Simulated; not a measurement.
# Bi4Cu4, PBE with spin-orbit coupling: a self-consistent calculation at fixed positions

Program: an electronic-structure code (development build), plane waves with its own PAW datasets. The cell matches entry 4002817 of the Crystallography Open Database, at 0.989 times its volume per atom.

## Input

Lengths are in Å, energies in eV and positions fractional. Keys for the starting density, mixing and convergence are left out.

```yaml
crystal:
  lattice:
    - [5.169233, 0.0, 0.0]
    - [0.0, 4.214683, 0.0]
    - [0.0, 0.0, 7.836603]
  atoms:
    - { symbol: Bi, position: [0.25, 0.5, 0.18132] }
    - { symbol: Bi, position: [0.75, 0.5, 0.81868] }
    - { symbol: Cu, position: [0.25, 0.0, 0.41838] }
    - { symbol: Cu, position: [0.75, 0.0, 0.58162] }
    - { symbol: Bi, position: [0.25, 0.0, 0.75927] }
    - { symbol: Bi, position: [0.75, 0.0, 0.24073] }
    - { symbol: Cu, position: [0.0, 0.5, 0.5] }
    - { symbol: Cu, position: [0.5, 0.5, 0.5] }
kpoints:
  mp_grid: { grid: [4, 4, 3], shift: [0.5, 0.5, 0.0] }
magnetization:
  noncollinear: true
  spin_orbit: true
scf:
  occupations: { method: fermi_dirac }
hamiltonian:
  pseudopotentials: { kind: paw_fr }
  xc: pbe
basis:
  ecutwfc: 420
```

## Result

- Free energy: -76255.2355 eV per cell, -9531.9044 eV per atom (its zero depends on the PAW datasets)
- Energy extrapolated to zero smearing: -76255.2036 eV per cell
- Valence electrons: 136
- k-points at the start of the run: 8
- Spin: spinor wavefunctions, with every site's spin moment under 0.01 μB

Electrons near each atom are the smooth valence density's integral over a sphere (radii in Å: Bi 1.40, Cu 1.40). The spheres may overlap, only waves up to 11 Å⁻¹ are summed, and the values aren't ionic charges.

| Atom | Electrons |
|---|---|
| Bi 1 | 12.85 |
| Bi 2 | 12.85 |
| Cu 3 | 18.71 |
| Cu 4 | 18.71 |
| Bi 5 | 12.87 |
| Bi 6 | 12.87 |
| Cu 7 | 18.71 |
| Cu 8 | 18.71 |

Long-wave Fourier components of the smooth valence density, as its integral over the cell times exp(-iG·r), in electrons:

| h k l | d, Å | Re | Im |
|---|---|---|---|
| 0 0 1 | 7.837 | -55.2 | 0.00 |
| 1 0 1 | 4.315 | -14.3 | 0.00 |
| 1 0 -1 | 4.315 | 14.3 | 0.00 |
| 0 1 0 | 4.215 | -0.03 | 0.00 |
| 0 0 2 | 3.918 | 16.0 | 0.00 |
| 0 1 1 | 3.712 | -2.86 | 0.00 |
| 0 1 -1 | 3.712 | -2.86 | 0.00 |
| 1 0 2 | 3.123 | 14.7 | 0.00 |
| 1 0 -2 | 3.123 | -14.7 | 0.00 |
| 1 1 1 | 3.015 | 16.0 | 0.00 |
| 1 1 -1 | 3.015 | -16.0 | 0.00 |
| 1 -1 1 | 3.015 | 16.0 | 0.00 |
| 1 -1 -1 | 3.015 | -16.0 | 0.00 |
| 0 1 2 | 2.870 | -18.9 | 0.00 |

This state isn't known to be the ground state.
